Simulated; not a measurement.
# OSeK3, PBEsol: a self-consistent calculation at fixed positions

Program: an electronic-structure code (development build), plane waves with its own PAW datasets. The cell is a known structure type with other elements put in, then strained and with its atoms displaced. It was generated, and needn't be a real material.

## Input

Lengths are in Å, energies in eV and positions fractional. Keys for the starting density, mixing and convergence are left out.

```yaml
crystal:
  lattice:
    - [5.016852, -0.030617, -0.000708]
    - [-0.030617, 4.972529, 0.013274]
    - [-0.000708, 0.013274, 4.997339]
  atoms:
    - { symbol: O, position: [0.991454, 0.971071, 0.984788] }
    - { symbol: Se, position: [0.511264, 0.537858, 0.488063] }
    - { symbol: K, position: [0.484581, 0.989546, 0.032629] }
    - { symbol: K, position: [0.005194, 0.539035, 0.986451] }
    - { symbol: K, position: [0.967114, 0.991197, 0.490318] }
kpoints:
  mp_grid: { grid: [4, 4, 4], shift: [0.0, 0.5, 0.5] }
magnetization:
  spin_polarized: false
scf:
  occupations: { method: gaussian, width: 0.2133 }
  lower_state_search: "off"
hamiltonian:
  pseudopotentials: { kind: paw }
  xc: pbesol
basis:
  ecutwfc: 420
```

## Result

- Free energy: -10534.8228 eV per cell, -2106.9646 eV per atom (its zero depends on the PAW datasets)
- Energy extrapolated to zero smearing: -10534.7344 eV per cell
- Valence electrons: 49
- k-points at the start of the run: 32
- Spin: not polarised

Electrons near each atom are the smooth valence density's integral over a sphere (radii in Å: O 0.95, Se 1.40, K 1.40). The spheres may overlap, only waves up to 11 Å⁻¹ are summed, and the values aren't ionic charges.

| Atom | Electrons |
|---|---|
| O 1 | 5.53 |
| Se 2 | 14.89 |
| K 3 | 7.92 |
| K 4 | 8.02 |
| K 5 | 7.93 |

Long-wave Fourier components of the smooth valence density, as its integral over the cell times exp(-iG·r), in electrons:

| h k l | d, Å | Re | Im |
|---|---|---|---|
| 1 0 0 | 5.017 | -1.33 | 1.83 |
| 0 0 1 | 4.997 | -1.38 | -1.76 |
| 0 1 0 | 4.972 | -0.75 | 6.83 |
| 1 -1 0 | 3.553 | 11.2 | 0.86 |
| 1 0 -1 | 3.541 | 11.5 | -5.21 |
| 1 0 1 | 3.540 | 11.5 | 0.20 |
| 0 1 1 | 3.534 | 11.0 | -1.15 |
| 0 1 -1 | 3.515 | 10.8 | 0.14 |
| 1 1 0 | 3.510 | 10.7 | -0.36 |
| 1 -1 -1 | 2.901 | -20.8 | -4.15 |
| 1 -1 1 | 2.890 | -20.1 | -4.29 |
| 1 1 1 | 2.877 | -20.4 | 3.46 |
| 1 1 -1 | 2.867 | -19.2 | 3.57 |
| 2 0 0 | 2.508 | 25.4 | 1.27 |

This state isn't known to be the ground state.
